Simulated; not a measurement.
# SnIr3N, a composed functional: a self-consistent calculation at fixed positions

Program: an electronic-structure code (development build), plane waves with its own PAW datasets. The cell is a known structure type with other elements put in, at an estimated volume. It was generated, and needn't be a real material.

## Input

Lengths are in Å, energies in eV and positions fractional. Keys for the starting density, mixing and convergence are left out.

```yaml
crystal:
  lattice:
    - [4.11441, 0.0, 0.0]
    - [0.0, 4.11441, 0.0]
    - [0.0, 0.0, 4.11441]
  atoms:
    - { symbol: Sn, position: [0.0, 0.0, 0.0], spin: 0.0 }
    - { symbol: Ir, position: [0.0, 0.5, 0.5], spin: 1.0 }
    - { symbol: Ir, position: [0.5, 0.0, 0.5], spin: 1.0 }
    - { symbol: Ir, position: [0.5, 0.5, 0.0], spin: 1.0 }
    - { symbol: "N", position: [0.5, 0.5, 0.5], spin: 0.0 }
kpoints:
  mp_grid: { grid: [5, 5, 5], shift: [0, 0, 0] }
magnetization:
  spin_polarized: true
scf:
  occupations: { method: fermi_dirac }
hamiltonian:
  pseudopotentials: { kind: paw }
  xc: { exchange: pbesol, correlation: pbesol, exx: { coeff: 0.221 } }
basis:
  ecutwfc: 420
```

## Result

- Free energy: -41842.6347 eV per cell, -8368.5269 eV per atom (its zero depends on the PAW datasets)
- Energy extrapolated to zero smearing: -41842.6223 eV per cell
- Valence electrons: 70
- k-points at the start of the run: 10
- Spin: collinear
- Total spin moment of the cell: about 2.1 μB

Electrons near each atom are the smooth valence density's integral over a sphere (radii in Å: Sn 1.40, Ir 1.40, N 1.02). The spheres may overlap, only waves up to 11 Å⁻¹ are summed, and the values aren't ionic charges. The spin moments are the program's own, from other spheres that don't overlap.

| Atom | Electrons | Spin moment, μB |
|---|---|---|
| Sn 1 | 12.30 | 0.01 |
| Ir 2 | 16.24 | 0.51 |
| Ir 3 | 16.24 | 0.51 |
| Ir 4 | 16.24 | 0.51 |
| N 5 | 5.25 | 0.17 |

Long-wave Fourier components of the smooth valence density, as its integral over the cell times exp(-iG·r), in electrons:

| h k l | d, Å | Re | Im |
|---|---|---|---|
| 0 0 1 | 4.114 | -6.36 | 0.00 |
| 0 1 0 | 4.114 | -6.36 | 0.00 |
| 1 0 0 | 4.114 | -6.36 | 0.00 |
| 0 1 1 | 2.909 | 1.29 | 0.00 |
| 0 1 -1 | 2.909 | 1.29 | 0.00 |
| 1 0 1 | 2.909 | 1.29 | 0.00 |
| 1 0 -1 | 2.909 | 1.29 | 0.00 |
| 1 1 0 | 2.909 | 1.29 | 0.00 |
| 1 -1 0 | 2.909 | 1.29 | 0.00 |
| 1 1 1 | 2.376 | 26.4 | 0.00 |
| 1 1 -1 | 2.376 | 26.4 | 0.00 |
| 1 -1 1 | 2.376 | 26.4 | 0.00 |
| 1 -1 -1 | 2.376 | 26.4 | 0.00 |
| 0 0 2 | 2.057 | 25.6 | 0.00 |

This state isn't known to be the ground state.
